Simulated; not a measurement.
# SiCH2, a composed functional: a self-consistent calculation at fixed positions

Program: an electronic-structure code (development build), plane waves with its own PAW datasets. The system is an isolated atom, molecule or cluster in a periodic box.

## Input

Lengths are in Å, energies in eV and positions fractional. Keys for the starting density, mixing and convergence are left out.

```yaml
crystal:
  lattice:
    - [10.468769, 0.0, 0.0]
    - [0.0, 10.591457, 0.0]
    - [0.0, 0.0, 13.413735]
  atoms:
    - { symbol: Si, position: [0.519476759, 0.517317332, 0.540193485] }
    - { symbol: C, position: [0.490046288, 0.481414078, 0.436929777] }
    - { symbol: H, position: [0.542089331, 0.54739364, 0.642622951] }
    - { symbol: H, position: [0.457910669, 0.45260636, 0.357377049] }
kpoints:
  mp_grid: { grid: [1, 1, 1], shift: [0.0, 0.0, 0.0] }
magnetization:
  spin_polarized: false
scf:
  occupations: { method: fermi_dirac }
  lower_state_search: "off"
hamiltonian:
  pseudopotentials: { kind: paw }
  xc: { exchange: r2scan, correlation: pbe }
basis:
  ecutwfc: 500
```

## Result

- Free energy: -917.0176 eV per cell, -229.2544 eV per atom (its zero depends on the PAW datasets)
- Energy extrapolated to zero smearing: -917.0176 eV per cell
- Valence electrons: 10
- k-points at the start of the run: 1
- Spin: not polarised

Electrons near each atom are the smooth valence density's integral over a sphere (radii in Å: Si 1.40, C 1.06, H 0.66). The spheres may overlap, only waves up to 11 Å⁻¹ are summed, and the values aren't ionic charges.

| Atom | Electrons |
|---|---|
| Si 1 | 4.38 |
| C 2 | 4.07 |
| H 3 | 0.71 |
| H 4 | 0.76 |

Long-wave Fourier components of the smooth valence density, as its integral over the cell times exp(-iG·r), in electrons:

| h k l | d, Å | Re | Im |
|---|---|---|---|
| 0 0 1 | 13.414 | -8.53 | -0.76 |
| 0 1 0 | 10.591 | -9.22 | -0.11 |
| 1 0 0 | 10.469 | -9.23 | 0.16 |
| 0 1 1 | 8.312 | 7.24 | 0.85 |
| 0 1 -1 | 8.312 | 8.48 | -0.64 |
| 1 0 1 | 8.253 | 7.36 | 0.62 |
| 1 0 -1 | 8.253 | 8.37 | -0.89 |
| 1 1 0 | 7.446 | 8.33 | -0.02 |
| 1 -1 0 | 7.446 | 8.70 | -0.25 |
| 0 0 2 | 6.707 | 5.07 | 1.40 |
| 1 1 1 | 6.510 | -6.07 | -0.75 |
| 1 1 -1 | 6.510 | -8.18 | 0.74 |
| 1 -1 1 | 6.510 | -7.50 | -0.50 |
| 1 -1 -1 | 6.510 | -7.28 | 0.95 |

This state isn't known to be the ground state.
